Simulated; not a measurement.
# Ce2GaSiOs2, PBE: a self-consistent calculation at fixed positions

Program: an electronic-structure code (development build), plane waves with its own PAW datasets. The cell is a crystal's, with a point defect. It was generated, and needn't be a real material.

## Input

Lengths are in Å, energies in eV and positions fractional. Keys for the starting density, mixing and convergence are left out.

```yaml
crystal:
  lattice:
    - [4.480573, 0.144711, 0.001148]
    - [0.144711, 4.045218, -0.193798]
    - [0.001917, -0.323526, 6.526688]
  atoms:
    - { symbol: Ce, position: [0.272279, 0.241114, 0.671157] }
    - { symbol: Ce, position: [0.751778, 0.780797, 0.32338] }
    - { symbol: Ga, position: [0.236151, 0.249447, 0.178485] }
    - { symbol: Si, position: [0.774632, 0.751763, 0.825331] }
    - { symbol: Os, position: [0.736297, 0.218253, 0.000871] }
    - { symbol: Os, position: [0.247192, 0.721968, 0.995215] }
kpoints:
  mp_grid: { grid: [4, 5, 3], shift: [0.0, 0.5, 0.0] }
magnetization:
  spin_polarized: false
scf:
  occupations: { method: fermi_dirac }
  lower_state_search: "off"
hamiltonian:
  pseudopotentials: { kind: paw }
  xc: pbe
basis:
  ecutwfc: 420
```

## Result

- Free energy: -40340.4475 eV per cell, -6723.4079 eV per atom (its zero depends on the PAW datasets)
- Energy extrapolated to zero smearing: -40340.2778 eV per cell
- Valence electrons: 73
- k-points at the start of the run: 31
- Spin: not polarised

Electrons near each atom are the smooth valence density's integral over a sphere (radii in Å: Ce 1.40, Ga 1.40, Si 1.40, Os 1.40). The spheres may overlap, only waves up to 11 Å⁻¹ are summed, and the values aren't ionic charges.

| Atom | Electrons |
|---|---|
| Ce 1 | 9.48 |
| Ce 2 | 9.47 |
| Ga 3 | 12.84 |
| Si 4 | 4.24 |
| Os 5 | 15.29 |
| Os 6 | 15.20 |

Long-wave Fourier components of the smooth valence density, as its integral over the cell times exp(-iG·r), in electrons:

| h k l | d, Å | Re | Im |
|---|---|---|---|
| 0 0 1 | 6.504 | 26.0 | -7.74 |
| 1 0 0 | 4.473 | -0.50 | -8.50 |
| 0 1 0 | 4.024 | 2.00 | -8.50 |
| 1 0 1 | 3.695 | 0.86 | -4.82 |
| 1 0 -1 | 3.676 | -0.56 | -2.07 |
| 0 1 -1 | 3.581 | 0.04 | -2.48 |
| 0 1 1 | 3.282 | -1.17 | -4.04 |
| 0 0 2 | 3.252 | 6.67 | -6.02 |
| 1 1 0 | 3.098 | -1.64 | 5.32 |
| 1 -1 0 | 2.895 | 0.85 | 2.99 |
| 1 1 -1 | 2.877 | 17.0 | -3.90 |
| 1 1 1 | 2.723 | 14.8 | 10.5 |
| 1 -1 1 | 2.720 | -13.5 | -4.73 |
| 0 1 -2 | 2.659 | 13.1 | 4.45 |

This state isn't known to be the ground state.
